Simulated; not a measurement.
# Li6As2O8, LDA: a self-consistent calculation at fixed positions

Program: an electronic-structure code (development build), plane waves with its own PAW datasets. The cell is a known structure type with other elements put in, at an estimated volume. It was generated, and needn't be a real material.

## Input

Lengths are in Å, energies in eV and positions fractional. Keys for the starting density, mixing and convergence are left out.

```yaml
crystal:
  lattice:
    - [6.234413, 0.0, 0.0]
    - [0.0, 5.341714, 0.0]
    - [0.0, 0.0, 4.950216]
  atoms:
    - { symbol: Li, position: [0.2481, 0.3277, 0.986] }
    - { symbol: Li, position: [0.2519, 0.6723, 0.486] }
    - { symbol: Li, position: [0.7519, 0.3277, 0.986] }
    - { symbol: Li, position: [0.7481, 0.6723, 0.486] }
    - { symbol: Li, position: [0.5, 0.8428, 0.9893] }
    - { symbol: Li, position: [0.0, 0.1572, 0.4893] }
    - { symbol: As, position: [0.0, 0.8243, 0.0] }
    - { symbol: As, position: [0.5, 0.1757, 0.5] }
    - { symbol: O, position: [0.20777, 0.68676, 0.8961] }
    - { symbol: O, position: [0.29223, 0.31324, 0.3961] }
    - { symbol: O, position: [0.79223, 0.68676, 0.8961] }
    - { symbol: O, position: [0.70777, 0.31324, 0.3961] }
    - { symbol: O, position: [0.0, 0.1052, 0.9004] }
    - { symbol: O, position: [0.5, 0.8948, 0.4004] }
    - { symbol: O, position: [0.5, 0.1814, 0.8172] }
    - { symbol: O, position: [0.0, 0.8186, 0.3172] }
kpoints:
  mp_grid: { grid: [3, 4, 4], shift: [0.5, 0.5, 0.0] }
magnetization:
  spin_polarized: false
scf:
  occupations: { method: fermi_dirac }
  lower_state_search: "off"
hamiltonian:
  pseudopotentials: { kind: paw }
  xc: lda
basis:
  ecutwfc: 420
```

## Result

- Free energy: -15208.2086 eV per cell, -950.5130 eV per atom (its zero depends on the PAW datasets)
- Energy extrapolated to zero smearing: -15208.2086 eV per cell
- Valence electrons: 96
- k-points at the start of the run: 12
- Spin: not polarised

Electrons near each atom are the smooth valence density's integral over a sphere (radii in Å: Li 1.40, As 1.40, O 0.95). The spheres may overlap, only waves up to 11 Å⁻¹ are summed, and the values aren't ionic charges.

| Atom | Electrons |
|---|---|
| Li 1 | 3.52 |
| Li 2 | 3.52 |
| Li 3 | 3.52 |
| Li 4 | 3.52 |
| Li 5 | 3.27 |
| Li 6 | 3.27 |
| As 7 | 18.88 |
| As 8 | 18.88 |
| O 9 | 5.93 |
| O 10 | 5.93 |
| O 11 | 5.93 |
| O 12 | 5.93 |
| O 13 | 5.93 |
| O 14 | 5.93 |
| O 15 | 5.96 |
| O 16 | 5.96 |

Long-wave Fourier components of the smooth valence density, as its integral over the cell times exp(-iG·r), in electrons:

| h k l | d, Å | Re | Im |
|---|---|---|---|
| 0 1 0 | 5.342 | 14.4 | 0.00 |
| 1 1 0 | 4.056 | 0.00 | 24.9 |
| 1 -1 0 | 4.056 | 0.00 | -24.9 |
| 1 0 1 | 3.877 | 26.7 | -0.36 |
| 1 0 -1 | 3.877 | 26.7 | 0.36 |
| 0 1 1 | 3.631 | 1.15 | 21.5 |
| 0 1 -1 | 3.631 | -1.15 | 21.5 |
| 1 1 1 | 3.138 | 9.77 | -0.59 |
| 1 1 -1 | 3.138 | 9.77 | 0.59 |
| 1 -1 1 | 3.138 | 9.77 | -0.59 |
| 1 -1 -1 | 3.138 | 9.77 | 0.59 |
| 2 0 0 | 3.117 | 18.6 | 0.00 |
| 2 1 0 | 2.692 | 29.4 | 0.00 |
| 2 -1 0 | 2.692 | 29.4 | 0.00 |

This state isn't known to be the ground state.
